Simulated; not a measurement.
# As2I6, r2SCAN: a self-consistent calculation at fixed positions

Program: an electronic-structure code (development build), plane waves with its own PAW datasets. The cell is strained, with displaced atoms. It was generated, and needn't be a real material.

## Input

Lengths are in Å, energies in eV and positions fractional. Keys for the starting density, mixing and convergence are left out.

```yaml
crystal:
  lattice:
    - [3.500605, 6.364987, 0.016741]
    - [-3.442746, 6.331582, -0.036089]
    - [0.033084, -4.243263, 6.768872]
  atoms:
    - { symbol: As, position: [0.194679, 0.205828, 0.602559] }
    - { symbol: As, position: [0.787026, 0.809249, 0.403661] }
    - { symbol: I, position: [0.43202, 0.058085, 0.247281] }
    - { symbol: I, position: [0.74275, 0.448961, 0.260593] }
    - { symbol: I, position: [0.077179, 0.742853, 0.257195] }
    - { symbol: I, position: [0.566688, 0.942584, 0.751028] }
    - { symbol: I, position: [0.272208, 0.567906, 0.758864] }
    - { symbol: I, position: [0.935697, 0.252775, 0.748895] }
kpoints:
  mp_grid: { grid: [3, 3, 3], shift: [0.5, 0.5, 0.5] }
magnetization:
  spin_polarized: false
scf:
  occupations: { method: cold, width: 0.0549 }
  lower_state_search: "off"
hamiltonian:
  pseudopotentials: { kind: paw }
  xc: r2scan
basis:
  ecutwfc: 500
```

## Result

- Free energy: -54897.7958 eV per cell, -6862.2245 eV per atom (its zero depends on the PAW datasets)
- Energy extrapolated to zero smearing: -54897.7958 eV per cell
- Valence electrons: 132
- k-points at the start of the run: 14
- Spin: not polarised

Electrons near each atom are the smooth valence density's integral over a sphere (radii in Å: As 1.40, I 1.40). The spheres may overlap, only waves up to 11 Å⁻¹ are summed, and the values aren't ionic charges.

| Atom | Electrons |
|---|---|
| As 1 | 14.09 |
| As 2 | 14.16 |
| I 3 | 15.18 |
| I 4 | 15.15 |
| I 5 | 15.10 |
| I 6 | 15.15 |
| I 7 | 15.10 |
| I 8 | 15.14 |

Long-wave Fourier components of the smooth valence density, as its integral over the cell times exp(-iG·r), in electrons:

| h k l | d, Å | Re | Im |
|---|---|---|---|
| 0 0 1 | 6.762 | -22.6 | 0.47 |
| 1 1 -1 | 6.064 | 8.95 | -0.55 |
| 1 0 0 | 5.875 | 4.56 | -0.65 |
| 0 1 0 | 5.789 | 7.55 | 1.02 |
| 1 1 0 | 5.373 | -25.1 | -1.77 |
| 0 1 -1 | 5.242 | -28.0 | -0.32 |
| 1 0 -1 | 5.210 | -25.3 | -2.15 |
| 1 1 -2 | 3.969 | 11.2 | -0.24 |
| 1 0 1 | 3.927 | 10.4 | -1.80 |
| 0 1 1 | 3.863 | 13.9 | 0.39 |
| 2 1 -1 | 3.629 | -16.6 | 3.73 |
| 1 2 -1 | 3.599 | -8.49 | 1.02 |
| 1 -1 0 | 3.471 | -11.0 | 2.67 |
| 1 1 1 | 3.413 | 20.1 | 2.10 |

This state isn't known to be the ground state.
